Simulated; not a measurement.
# S8Mo6, a composed functional: a self-consistent calculation at fixed positions

Program: an electronic-structure code (development build), plane waves with its own PAW datasets. The cell is a known structure type with other elements put in, at an estimated volume. It was generated, and needn't be a real material.

## Input

Lengths are in Å, energies in eV and positions fractional. Keys for the starting density, mixing and convergence are left out.

```yaml
crystal:
  lattice:
    - [-3.84893, 3.84893, 3.84893]
    - [3.84893, -3.84893, 3.84893]
    - [3.84893, 3.84893, -3.84893]
  atoms:
    - { symbol: S, position: [0.1442, 0.1442, 0.1442] }
    - { symbol: S, position: [0.8558, 0.5, 0.0] }
    - { symbol: S, position: [0.5, 0.0, 0.3558] }
    - { symbol: S, position: [0.0, 0.8558, 0.5] }
    - { symbol: S, position: [0.3558, 0.5, 0.0] }
    - { symbol: S, position: [0.6442, 0.6442, 0.6442] }
    - { symbol: S, position: [0.0, 0.3558, 0.5] }
    - { symbol: S, position: [0.5, 0.0, 0.8558] }
    - { symbol: Mo, position: [0.25, 0.625, 0.375] }
    - { symbol: Mo, position: [0.375, 0.25, 0.625] }
    - { symbol: Mo, position: [0.75, 0.875, 0.125] }
    - { symbol: Mo, position: [0.125, 0.75, 0.875] }
    - { symbol: Mo, position: [0.625, 0.375, 0.25] }
    - { symbol: Mo, position: [0.875, 0.125, 0.75] }
kpoints:
  mp_grid: { grid: [4, 4, 4], shift: [0.5, 0.5, 0.5] }
magnetization:
  spin_polarized: false
scf:
  occupations: { method: fermi_dirac, width: 0.0103 }
  lower_state_search: "off"
hamiltonian:
  pseudopotentials: { kind: paw }
  xc: { exchange: { rpbe: 0.57, pbe: 0.43 }, correlation: lda }
basis:
  ecutwfc: 420
```

## Result

- Free energy: -37400.5944 eV per cell, -2671.4710 eV per atom (its zero depends on the PAW datasets)
- Energy extrapolated to zero smearing: -37400.5878 eV per cell
- Valence electrons: 132
- k-points at the start of the run: 6
- Spin: not polarised

Electrons near each atom are the smooth valence density's integral over a sphere (radii in Å: S 1.32, Mo 1.40). The spheres may overlap, only waves up to 11 Å⁻¹ are summed, and the values aren't ionic charges.

| Atom | Electrons |
|---|---|
| S 1 | 5.52 |
| S 2 | 5.52 |
| S 3 | 5.52 |
| S 4 | 5.52 |
| S 5 | 5.52 |
| S 6 | 5.52 |
| S 7 | 5.52 |
| S 8 | 5.52 |
| Mo 9 | 12.48 |
| Mo 10 | 12.48 |
| Mo 11 | 12.48 |
| Mo 12 | 12.48 |
| Mo 13 | 12.48 |
| Mo 14 | 12.48 |

Long-wave Fourier components of the smooth valence density, as its integral over the cell times exp(-iG·r), in electrons:

| h k l | d, Å | Re | Im |
|---|---|---|---|
| 0 1 1 | 3.143 | 9.18 | 17.3 |
| 0 1 -2 | 3.143 | 9.18 | 17.3 |
| 0 2 -1 | 3.143 | -9.18 | 17.3 |
| 1 0 1 | 3.143 | 9.18 | 17.3 |
| 1 0 -2 | 3.143 | -9.18 | -17.3 |
| 1 1 0 | 3.143 | 9.18 | 17.3 |
| 1 1 -2 | 3.143 | -9.18 | -17.3 |
| 1 -2 0 | 3.143 | 9.18 | 17.3 |
| 1 -2 1 | 3.143 | -9.18 | -17.3 |
| 2 0 -1 | 3.143 | 9.18 | -17.3 |
| 2 -1 0 | 3.143 | -9.18 | 17.3 |
| 2 -1 -1 | 3.143 | -9.18 | 17.3 |
| 0 0 2 | 2.722 | -7.02 | 0.00 |
| 0 2 0 | 2.722 | -7.02 | 0.00 |

This state isn't known to be the ground state.
